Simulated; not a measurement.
# Bi2O6Al2, a composed functional: a self-consistent calculation at fixed positions

Program: an electronic-structure code (development build), plane waves with its own PAW datasets. The cell is strained, with displaced atoms. It was generated, and needn't be a real material.

## Input

Lengths are in Å, energies in eV and positions fractional. Keys for the starting density, mixing and convergence are left out.

```yaml
crystal:
  lattice:
    - [2.744603, 4.625162, -0.150779]
    - [-2.636549, 4.562776, 0.02957]
    - [-0.185802, -3.120766, 4.458567]
  atoms:
    - { symbol: Bi, position: [0.985717, 0.977914, 0.946983] }
    - { symbol: Bi, position: [0.480501, 0.48454, 0.504195] }
    - { symbol: O, position: [0.49678, 0.449111, 0.870759] }
    - { symbol: O, position: [0.938575, 0.464953, 0.877974] }
    - { symbol: O, position: [0.421313, 0.999535, 0.88924] }
    - { symbol: O, position: [0.427615, 0.940198, 0.369437] }
    - { symbol: O, position: [0.952795, 0.985864, 0.355836] }
    - { symbol: O, position: [0.01509, 0.417148, 0.382764] }
    - { symbol: Al, position: [0.221316, 0.239827, 0.664337] }
    - { symbol: Al, position: [0.738751, 0.744385, 0.172763] }
kpoints:
  mp_grid: { grid: [4, 4, 4], shift: [0.0, 0.5, 0.0] }
magnetization:
  spin_polarized: false
scf:
  occupations: { method: fermi_dirac }
  lower_state_search: "off"
hamiltonian:
  pseudopotentials: { kind: paw }
  xc: { exchange: rpbe, correlation: lyp }
basis:
  ecutwfc: 420
```

## Result

- Free energy: -29297.2299 eV per cell, -2929.7230 eV per atom (its zero depends on the PAW datasets)
- Energy extrapolated to zero smearing: -29297.2299 eV per cell
- Valence electrons: 72
- k-points at the start of the run: 32
- Spin: not polarised

Electrons near each atom are the smooth valence density's integral over a sphere (radii in Å: Bi 1.40, O 0.95, Al 1.40). The spheres may overlap, only waves up to 11 Å⁻¹ are summed, and the values aren't ionic charges.

| Atom | Electrons |
|---|---|
| Bi 1 | 12.61 |
| Bi 2 | 12.84 |
| O 3 | 5.89 |
| O 4 | 5.81 |
| O 5 | 5.83 |
| O 6 | 5.75 |
| O 7 | 5.87 |
| O 8 | 5.86 |
| Al 9 | 4.59 |
| Al 10 | 3.59 |

Long-wave Fourier components of the smooth valence density, as its integral over the cell times exp(-iG·r), in electrons:

| h k l | d, Å | Re | Im |
|---|---|---|---|
| 0 0 1 | 4.410 | 0.00 | 2.96 |
| 0 1 0 | 4.400 | 0.71 | -2.64 |
| 1 1 -1 | 4.372 | 0.12 | -3.00 |
| 1 0 0 | 4.318 | 0.66 | -2.28 |
| 1 0 -1 | 3.956 | 10.6 | 7.57 |
| 1 1 0 | 3.728 | 9.45 | -3.60 |
| 0 1 -1 | 3.696 | 9.07 | 6.60 |
| 0 1 1 | 2.742 | 10.5 | -4.05 |
| 1 1 -2 | 2.716 | 5.00 | 3.52 |
| 1 -1 0 | 2.686 | 7.06 | -1.08 |
| 2 1 -1 | 2.685 | 6.03 | 1.74 |
| 1 2 -1 | 2.635 | 5.49 | 6.45 |
| 1 0 1 | 2.615 | 6.89 | -1.74 |
| 1 0 -2 | 2.377 | -2.74 | -5.01 |

This state isn't known to be the ground state.
